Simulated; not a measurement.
# Au4Be4, r2SCAN: a self-consistent calculation at fixed positions

Program: an electronic-structure code (development build), plane waves with its own PAW datasets. The cell is disordered. It was generated, and needn't be a real material.

## Input

Lengths are in Å, energies in eV and positions fractional. Keys for the starting density, mixing and convergence are left out.

```yaml
crystal:
  lattice:
    - [4.928334, 0.352656, -0.513457]
    - [0.508699, 4.744702, 0.285927]
    - [-0.555319, -0.774629, 4.954906]
  atoms:
    - { symbol: Au, position: [0.888941, 0.621862, 0.25804] }
    - { symbol: Au, position: [0.335439, 0.815334, 0.160266] }
    - { symbol: Au, position: [0.592299, 0.205696, 0.003959] }
    - { symbol: Au, position: [0.077057, 0.459695, 0.772155] }
    - { symbol: Be, position: [0.968173, 0.98105, 0.776868] }
    - { symbol: Be, position: [0.40954, 0.384153, 0.421749] }
    - { symbol: Be, position: [0.989323, 0.114378, 0.38312] }
    - { symbol: Be, position: [0.579639, 0.641557, 0.786491] }
kpoints:
  mp_grid: { grid: [4, 4, 4], shift: [0.5, 0.5, 0.5] }
magnetization:
  spin_polarized: false
scf:
  occupations: { method: fermi_dirac }
  lower_state_search: "off"
hamiltonian:
  pseudopotentials: { kind: paw }
  xc: r2scan
basis:
  ecutwfc: 500
```

## Result

- Free energy: -53025.4147 eV per cell, -6628.1768 eV per atom (its zero depends on the PAW datasets)
- Energy extrapolated to zero smearing: -53025.3760 eV per cell
- Valence electrons: 84
- k-points at the start of the run: 32
- Spin: not polarised

Electrons near each atom are the smooth valence density's integral over a sphere (radii in Å: Au 1.40, Be 1.31). The spheres may overlap, only waves up to 11 Å⁻¹ are summed, and the values aren't ionic charges.

| Atom | Electrons |
|---|---|
| Au 1 | 18.04 |
| Au 2 | 18.09 |
| Au 3 | 18.04 |
| Au 4 | 18.08 |
| Be 5 | 1.86 |
| Be 6 | 1.67 |
| Be 7 | 1.98 |
| Be 8 | 1.83 |

Long-wave Fourier components of the smooth valence density, as its integral over the cell times exp(-iG·r), in electrons:

| h k l | d, Å | Re | Im |
|---|---|---|---|
| 0 0 1 | 4.908 | 23.9 | -12.8 |
| 1 0 0 | 4.788 | 5.07 | -1.82 |
| 0 1 0 | 4.699 | -15.2 | 5.61 |
| 1 0 -1 | 3.851 | -19.1 | -7.35 |
| 1 1 0 | 3.640 | -12.9 | 5.63 |
| 0 1 -1 | 3.521 | -15.9 | 1.37 |
| 0 1 1 | 3.281 | 25.3 | -13.3 |
| 1 1 -1 | 3.276 | 16.1 | 12.1 |
| 1 -1 0 | 3.126 | -29.4 | -9.71 |
| 1 0 1 | 3.119 | -8.25 | 6.95 |
| 1 -1 -1 | 2.750 | 1.60 | -7.80 |
| 1 1 1 | 2.665 | -3.05 | 0.86 |
| 1 -1 1 | 2.537 | -29.3 | -1.93 |
| 0 0 2 | 2.454 | -13.4 | -5.02 |

This state isn't known to be the ground state.
